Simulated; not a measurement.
# Ge6CdPd, PBE with spin-orbit coupling: a self-consistent calculation at fixed positions

Program: an electronic-structure code (development build), plane waves with its own PAW datasets. The cell is a known structure type with other elements put in, then strained and with its atoms displaced. It was generated, and needn't be a real material.

## Input

Lengths are in Å, energies in eV and positions fractional. Keys for the starting density, mixing and convergence are left out.

```yaml
crystal:
  lattice:
    - [5.808039, 0.032792, 0.034581]
    - [-2.875621, 4.975825, -0.044555]
    - [-2.8619, 1.617951, 5.385601]
  atoms:
    - { symbol: Ge, position: [0.258732, 0.121125, 0.725153] }
    - { symbol: Ge, position: [0.901612, 0.418824, 0.752901] }
    - { symbol: Ge, position: [0.628683, 0.817942, 0.729087] }
    - { symbol: Ge, position: [0.742663, 0.934196, 0.225663] }
    - { symbol: Ge, position: [0.1101, 0.568261, 0.215894] }
    - { symbol: Ge, position: [0.423013, 0.256781, 0.268747] }
    - { symbol: Cd, position: [0.51503, 0.517629, 0.527439] }
    - { symbol: Pd, position: [0.995121, 0.990863, 0.997816], spin: 1, spin_axis: [-0.45357, 0.25642, 0.85354] }
kpoints:
  mp_grid: { grid: [4, 4, 4], shift: [0.5, 0.0, 0.5] }
magnetization:
  noncollinear: true
  spin_orbit: true
scf:
  occupations: { method: fermi_dirac }
hamiltonian:
  pseudopotentials: { kind: paw_fr }
  xc: pbe
basis:
  ecutwfc: 420
```

## Result

- Free energy: -40994.7001 eV per cell, -5124.3375 eV per atom (its zero depends on the PAW datasets)
- Energy extrapolated to zero smearing: -40994.6383 eV per cell
- Valence electrons: 122
- k-points at the start of the run: 64
- Spin: spinor wavefunctions, with every site's spin moment under 0.01 μB

Electrons near each atom are the smooth valence density's integral over a sphere (radii in Å: Ge 1.40, Cd 1.40, Pd 1.40). The spheres may overlap, only waves up to 11 Å⁻¹ are summed, and the values aren't ionic charges.

| Atom | Electrons |
|---|---|
| Ge 1 | 13.05 |
| Ge 2 | 12.98 |
| Ge 3 | 13.30 |
| Ge 4 | 12.91 |
| Ge 5 | 12.88 |
| Ge 6 | 12.81 |
| Cd 7 | 19.85 |
| Pd 8 | 17.96 |

Long-wave Fourier components of the smooth valence density, as its integral over the cell times exp(-iG·r), in electrons:

| h k l | d, Å | Re | Im |
|---|---|---|---|
| 0 0 1 | 5.411 | -1.81 | 3.45 |
| 1 0 0 | 4.824 | -2.79 | 4.40 |
| 0 1 0 | 4.786 | 1.01 | -2.56 |
| 1 -1 -1 | 4.753 | -8.95 | -1.54 |
| 1 -1 0 | 4.285 | 29.5 | 4.26 |
| 1 0 -1 | 4.276 | 39.3 | 0.33 |
| 0 1 1 | 4.231 | 27.9 | 2.47 |
| 1 0 1 | 3.170 | 25.3 | 0.78 |
| 0 1 -1 | 3.166 | 22.9 | 1.05 |
| 1 -1 -2 | 3.126 | 19.6 | 0.00 |
| 2 -1 -1 | 2.904 | -5.82 | 4.98 |
| 1 1 0 | 2.902 | -8.04 | 5.76 |
| 1 -2 -1 | 2.873 | 5.88 | -0.24 |
| 1 -1 1 | 2.742 | -2.69 | 5.53 |

This state isn't known to be the ground state.
